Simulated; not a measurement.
# Sn2Rb4Au7, a composed functional: a self-consistent calculation at fixed positions

Program: an electronic-structure code (development build), plane waves with its own PAW datasets. The cell is a slab in vacuum. It was generated, and needn't be a real material.

## Input

Lengths are in Å, energies in eV and positions fractional. Keys for the starting density, mixing and convergence are left out.

```yaml
crystal:
  lattice:
    - [10.577801, 0.0, 0.0]
    - [2.221666, -6.44419, 0.0]
    - [0.0, 0.0, 14.824479]
  atoms:
    - { symbol: Sn, position: [0.29048, 0.31463, 0.207563] }
    - { symbol: Sn, position: [0.575619, 0.173317, 0.257551] }
    - { symbol: Rb, position: [0.332256, 0.793678, 0.351763] }
    - { symbol: Rb, position: [0.529916, 0.695273, 0.10866] }
    - { symbol: Au, position: [0.996406, 0.961545, 0.030372] }
    - { symbol: Au, position: [0.662633, 0.834558, 0.345953] }
    - { symbol: Au, position: [0.669154, 0.432818, 0.347563] }
    - { symbol: Au, position: [0.737873, 0.082114, 0.116776] }
    - { symbol: Au, position: [0.202218, 0.635958, 0.118915] }
    - { symbol: Au, position: [0.129981, 0.393837, 0.352736] }
    - { symbol: Au, position: [0.195744, 0.06744, 0.122258] }
    - { symbol: Rb, position: [0.968427, 0.976649, 0.297937] }
    - { symbol: Rb, position: [0.898326, 0.519996, 0.165002] }
kpoints:
  mp_grid: { grid: [2, 3, 1], shift: [0.0, 0.0, 0.0] }
magnetization:
  spin_polarized: false
scf:
  occupations: { method: fermi_dirac, width: 0.0228 }
  lower_state_search: "off"
hamiltonian:
  pseudopotentials: { kind: paw }
  xc: { exchange: r2scan, correlation: pbesol }
basis:
  ecutwfc: 500
```

## Result

- Free energy: -117475.1546 eV per cell, -9036.5504 eV per atom (its zero depends on the PAW datasets)
- Energy extrapolated to zero smearing: -117475.1493 eV per cell
- Valence electrons: 197
- k-points at the start of the run: 4
- Spin: not polarised

Electrons near each atom are the smooth valence density's integral over a sphere (radii in Å: Sn 1.40, Rb 1.40, Au 1.40). The spheres may overlap, only waves up to 11 Å⁻¹ are summed, and the values aren't ionic charges.

| Atom | Electrons |
|---|---|
| Sn 1 | 12.41 |
| Sn 2 | 12.35 |
| Rb 3 | 7.45 |
| Rb 4 | 7.45 |
| Au 5 | 17.74 |
| Au 6 | 17.86 |
| Au 7 | 17.83 |
| Au 8 | 17.81 |
| Au 9 | 17.89 |
| Au 10 | 17.80 |
| Au 11 | 17.85 |
| Rb 12 | 7.46 |
| Rb 13 | 7.46 |

Long-wave Fourier components of the smooth valence density, as its integral over the cell times exp(-iG·r), in electrons:

| h k l | d, Å | Re | Im |
|---|---|---|---|
| 0 0 1 | 14.825 | 33.0 | -142 |
| 1 0 0 | 10.000 | 9.90 | -3.53 |
| 1 0 1 | 8.290 | 23.1 | -12.7 |
| 1 0 -1 | 8.290 | 26.2 | -22.1 |
| 0 0 2 | 7.412 | -31.1 | -16.9 |
| 1 1 0 | 6.460 | 7.87 | 16.0 |
| 0 1 0 | 6.444 | 15.7 | -7.87 |
| 1 0 2 | 5.955 | -3.61 | -20.3 |
| 1 0 -2 | 5.955 | 49.9 | 14.5 |
| 1 1 1 | 5.922 | 41.4 | 21.8 |
| 1 1 -1 | 5.922 | 16.4 | 8.32 |
| 0 1 1 | 5.910 | 19.0 | 1.40 |
| 0 1 -1 | 5.910 | 44.6 | 4.51 |
| 2 0 0 | 5.000 | -34.8 | -56.1 |

This state isn't known to be the ground state.
